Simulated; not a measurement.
# Y4Na4O8, PBE: a self-consistent calculation at fixed positions

Program: an electronic-structure code (development build), plane waves with its own PAW datasets. The cell is a slab in vacuum. It was generated, and needn't be a real material.

## Input

Lengths are in Å, energies in eV and positions fractional. Keys for the starting density, mixing and convergence are left out.

```yaml
crystal:
  lattice:
    - [6.093299, 0.0, 0.0]
    - [1.784152, -7.197966, 0.0]
    - [0.0, 0.0, 13.134074]
  atoms:
    - { symbol: "Y", position: [0.368927, 0.193026, 0.242757] }
    - { symbol: "Y", position: [0.041973, 0.5624, 0.105699] }
    - { symbol: Na, position: [0.5028, 0.761165, 0.143133] }
    - { symbol: Na, position: [0.921715, 0.978091, 0.201744] }
    - { symbol: "Y", position: [0.221759, 0.656431, 0.342662] }
    - { symbol: "Y", position: [0.213539, 0.077659, 0.002732] }
    - { symbol: O, position: [0.690227, 0.111184, 0.345476] }
    - { symbol: O, position: [0.029123, 0.244463, 0.149818] }
    - { symbol: O, position: [0.737602, 0.620185, 0.003565] }
    - { symbol: O, position: [0.391245, 0.452709, 0.200263] }
    - { symbol: Na, position: [0.624733, 0.333992, 0.051252] }
    - { symbol: Na, position: [0.773065, 0.39553, 0.302907] }
    - { symbol: O, position: [0.084585, 0.842743, 0.036854] }
    - { symbol: O, position: [0.849805, 0.672863, 0.256214] }
    - { symbol: O, position: [0.305878, 0.89283, 0.287917] }
    - { symbol: O, position: [0.545253, 0.058018, 0.097914] }
kpoints:
  mp_grid: { grid: [3, 3, 1], shift: [0.5, 0.5, 0.0] }
magnetization:
  spin_polarized: false
scf:
  occupations: { method: fermi_dirac }
  lower_state_search: "off"
hamiltonian:
  pseudopotentials: { kind: paw }
  xc: pbe
basis:
  ecutwfc: 420
```

## Result

- Free energy: -25890.3144 eV per cell, -1618.1447 eV per atom (its zero depends on the PAW datasets)
- Energy extrapolated to zero smearing: -25890.2900 eV per cell
- Valence electrons: 128
- k-points at the start of the run: 5
- Spin: not polarised

Electrons near each atom are the smooth valence density's integral over a sphere (radii in Å: Y 1.40, Na 1.40, O 0.95). The spheres may overlap, only waves up to 11 Å⁻¹ are summed, and the values aren't ionic charges.

| Atom | Electrons |
|---|---|
| Y 1 | 9.11 |
| Y 2 | 8.92 |
| Na 3 | 8.42 |
| Na 4 | 8.41 |
| Y 5 | 8.92 |
| Y 6 | 8.92 |
| O 7 | 5.46 |
| O 8 | 5.60 |
| O 9 | 5.48 |
| O 10 | 5.68 |
| Na 11 | 8.35 |
| Na 12 | 8.37 |
| O 13 | 5.58 |
| O 14 | 5.53 |
| O 15 | 5.60 |
| O 16 | 5.58 |

Long-wave Fourier components of the smooth valence density, as its integral over the cell times exp(-iG·r), in electrons:

| h k l | d, Å | Re | Im |
|---|---|---|---|
| 0 0 1 | 13.134 | 44.0 | -84.4 |
| 0 1 0 | 7.198 | 1.44 | -0.04 |
| 0 0 2 | 6.567 | -16.6 | -23.1 |
| 0 1 1 | 6.312 | 2.34 | -0.14 |
| 0 1 -1 | 6.312 | 3.50 | -1.50 |
| 1 0 0 | 5.914 | -0.26 | -2.45 |
| 1 0 1 | 5.393 | 0.57 | 0.76 |
| 1 0 -1 | 5.393 | 3.48 | -2.75 |
| 1 1 0 | 5.228 | 4.18 | -0.79 |
| 1 1 1 | 4.857 | -0.73 | -12.3 |
| 1 1 -1 | 4.857 | -11.1 | -5.40 |
| 0 1 2 | 4.851 | -0.11 | -0.06 |
| 0 1 -2 | 4.851 | 3.11 | 2.33 |
| 1 0 2 | 4.395 | 0.90 | 1.09 |

This state isn't known to be the ground state.
